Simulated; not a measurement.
# Tm3SiMn3Ga2, LDA: a self-consistent calculation at fixed positions

Program: an electronic-structure code (development build), plane waves with its own PAW datasets. The cell is strained, with displaced atoms. It was generated, and needn't be a real material.

## Input

Lengths are in Å, energies in eV and positions fractional. Keys for the starting density, mixing and convergence are left out.

```yaml
crystal:
  lattice:
    - [3.46754, 5.950857, 0.01186]
    - [-3.458176, 5.945451, -0.020372]
    - [0.019639, -0.002994, 4.17265]
  atoms:
    - { symbol: Tm, position: [0.566905, 0.430018, 0.48655] }
    - { symbol: Tm, position: [0.420459, 0.002463, 0.485072] }
    - { symbol: Tm, position: [0.001159, 0.564496, 0.493313] }
    - { symbol: Si, position: [0.990038, 0.9989, 0.502005] }
    - { symbol: Mn, position: [0.239635, 0.767978, 0.97338] }
    - { symbol: Mn, position: [0.761066, 0.989553, 0.987296] }
    - { symbol: Mn, position: [0.994026, 0.237434, 0.989267] }
    - { symbol: Ga, position: [0.339757, 0.337858, 0.986393] }
    - { symbol: Ga, position: [0.665737, 0.6638, 0.009135] }
kpoints:
  mp_grid: { grid: [3, 3, 4], shift: [0.5, 0.5, 0.0] }
magnetization:
  spin_polarized: false
scf:
  occupations: { method: fermi_dirac }
  lower_state_search: "off"
hamiltonian:
  pseudopotentials: { kind: paw }
  xc: lda
basis:
  ecutwfc: 420
```

## Result

- Free energy: -57592.2657 eV per cell, -6399.1406 eV per atom (its zero depends on the PAW datasets)
- Energy extrapolated to zero smearing: -57591.5453 eV per cell
- Valence electrons: 144
- k-points at the start of the run: 19
- Spin: not polarised

Electrons near each atom are the smooth valence density's integral over a sphere (radii in Å: Tm 1.40, Si 1.40, Mn 1.40, Ga 1.40). The spheres may overlap, only waves up to 11 Å⁻¹ are summed, and the values aren't ionic charges.

| Atom | Electrons |
|---|---|
| Tm 1 | 20.94 |
| Tm 2 | 20.91 |
| Tm 3 | 20.91 |
| Si 4 | 3.26 |
| Mn 5 | 14.34 |
| Mn 6 | 14.34 |
| Mn 7 | 14.31 |
| Ga 8 | 12.19 |
| Ga 9 | 12.23 |

Long-wave Fourier components of the smooth valence density, as its integral over the cell times exp(-iG·r), in electrons:

| h k l | d, Å | Re | Im |
|---|---|---|---|
| 1 0 0 | 5.989 | -10.1 | -0.70 |
| 0 1 0 | 5.981 | -10.0 | -0.03 |
| 1 1 0 | 5.948 | -9.06 | -1.03 |
| 0 0 1 | 4.173 | 0.51 | 0.13 |
| 1 -1 0 | 3.463 | -7.40 | -7.56 |
| 2 1 0 | 3.444 | -10.1 | 5.53 |
| 1 2 0 | 3.439 | -7.69 | -7.84 |
| 0 1 -1 | 3.436 | 15.9 | -0.01 |
| 1 0 1 | 3.436 | 16.3 | 4.77 |
| 1 1 -1 | 3.418 | 17.2 | -2.18 |
| 1 1 1 | 3.414 | 13.7 | 2.88 |
| 1 0 -1 | 3.412 | 12.3 | -0.84 |
| 0 1 1 | 3.408 | 15.2 | 2.81 |
| 2 0 0 | 2.995 | 17.2 | 2.59 |

This state isn't known to be the ground state.
